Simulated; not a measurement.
# Cu2As2, PBE: a self-consistent calculation at fixed positions

Program: an electronic-structure code (development build), plane waves with its own PAW datasets. The cell is a known structure type with other elements put in, at an estimated volume. It was generated, and needn't be a real material.

## Input

Lengths are in Å, energies in eV and positions fractional. Keys for the starting density, mixing and convergence are left out.

```yaml
crystal:
  lattice:
    - [3.29319574, 0.0, 3.21835038]
    - [-1.64659787, 2.85199505, 0.0]
    - [3.29319574, 0.0, -3.21835038]
  atoms:
    - { symbol: Cu, position: [0.0, 0.0, 0.0] }
    - { symbol: Cu, position: [0.5, 0.0, 0.5] }
    - { symbol: As, position: [0.083335, 0.33333, 0.583335] }
    - { symbol: As, position: [0.583335, 0.33333, 0.083335] }
kpoints:
  mp_grid: { grid: [4, 6, 4], shift: [0.5, 0.0, 0.5] }
magnetization:
  spin_polarized: true
  magnetic_field: 41.04
scf:
  occupations: { method: fermi_dirac }
hamiltonian:
  pseudopotentials: { kind: paw }
  xc: pbe
basis:
  ecutwfc: 420
```

## Result

- Free energy: -22961.3398 eV per cell, -5740.3350 eV per atom (its zero depends on the PAW datasets)
- Energy extrapolated to zero smearing: -22961.3034 eV per cell
- Valence electrons: 68
- k-points at the start of the run: 32
- Spin: collinear, with every site's spin moment under 0.01 μB

Electrons near each atom are the smooth valence density's integral over a sphere (radii in Å: Cu 1.40, As 1.40). The spheres may overlap, only waves up to 11 Å⁻¹ are summed, and the values aren't ionic charges.

| Atom | Electrons |
|---|---|
| Cu 1 | 18.74 |
| Cu 2 | 18.74 |
| As 3 | 14.21 |
| As 4 | 14.21 |

Long-wave Fourier components of the smooth valence density, as its integral over the cell times exp(-iG·r), in electrons:

| h k l | d, Å | Re | Im |
|---|---|---|---|
| 1 0 -1 | 3.218 | 9.00 | 0.00 |
| 1 -1 1 | 2.852 | 18.7 | -16.8 |
| 0 1 0 | 2.852 | 18.7 | -16.8 |
| 1 0 1 | 2.852 | 18.7 | 16.8 |
| 0 1 -2 | 2.135 | 31.4 | -13.2 |
| 1 -1 -1 | 2.135 | 31.4 | -13.2 |
| 2 -1 0 | 2.135 | 31.4 | 13.2 |
| 1 1 -1 | 2.135 | 31.4 | 13.2 |
| 0 0 2 | 2.135 | 31.4 | -13.2 |
| 2 0 0 | 2.135 | 31.4 | -13.2 |
| 1 -2 1 | 1.647 | 30.6 | 0.00 |
| 2 -1 2 | 1.647 | 30.6 | 0.00 |
| 1 1 1 | 1.647 | 30.6 | 0.00 |
| 2 0 -2 | 1.609 | 29.7 | 0.00 |

This state isn't known to be the ground state.
